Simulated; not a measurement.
# SF2, r2SCAN: a self-consistent calculation at fixed positions

Program: an electronic-structure code (development build), plane waves with its own PAW datasets. The system is an isolated atom, molecule or cluster in a periodic box.

## Input

Lengths are in Å, energies in eV and positions fractional. Keys for the starting density, mixing and convergence are left out.

```yaml
crystal:
  lattice:
    - [11.622709, 0.0, 0.0]
    - [0.0, 11.129436, 0.0]
    - [0.0, 0.0, 11.222763]
  atoms:
    - { symbol: S, position: [0.459561181, 0.439316897, 0.483851734] }
    - { symbol: F, position: [0.579327918, 0.476065391, 0.435663605] }
    - { symbol: F, position: [0.420672082, 0.560683103, 0.564336395] }
kpoints:
  mp_grid: { grid: [1, 1, 1], shift: [0.0, 0.0, 0.0] }
magnetization:
  spin_polarized: false
scf:
  occupations: { method: fermi_dirac }
  lower_state_search: "off"
hamiltonian:
  pseudopotentials: { kind: paw }
  xc: r2scan
basis:
  ecutwfc: 500
```

## Result

- Free energy: -2522.4581 eV per cell, -840.8194 eV per atom (its zero depends on the PAW datasets)
- Energy extrapolated to zero smearing: -2522.4581 eV per cell
- Valence electrons: 20
- k-points at the start of the run: 1
- Spin: not polarised

Electrons near each atom are the smooth valence density's integral over a sphere (radii in Å: S 1.32, F 0.96). The spheres may overlap, only waves up to 11 Å⁻¹ are summed, and the values aren't ionic charges.

| Atom | Electrons |
|---|---|
| S 1 | 6.38 |
| F 2 | 6.83 |
| F 3 | 6.71 |

Long-wave Fourier components of the smooth valence density, as its integral over the cell times exp(-iG·r), in electrons:

| h k l | d, Å | Re | Im |
|---|---|---|---|
| 1 0 0 | 11.623 | -17.5 | -1.42 |
| 0 0 1 | 11.223 | -18.2 | -0.52 |
| 0 1 0 | 11.129 | -18.4 | -0.47 |
| 1 0 1 | 8.073 | 18.3 | 1.77 |
| 1 0 -1 | 8.073 | 13.5 | 0.86 |
| 1 1 0 | 8.038 | 17.3 | 1.56 |
| 1 -1 0 | 8.038 | 14.8 | 0.53 |
| 0 1 1 | 7.902 | 15.1 | 1.12 |
| 0 1 -1 | 7.902 | 18.2 | -0.15 |
| 1 1 1 | 6.535 | -16.6 | -1.71 |
| 1 1 -1 | 6.535 | -14.8 | -1.28 |
| 1 -1 1 | 6.535 | -17.1 | -1.34 |
| 1 -1 -1 | 6.535 | -9.90 | 0.46 |
| 2 0 0 | 5.811 | 11.1 | 2.32 |

This state isn't known to be the ground state.
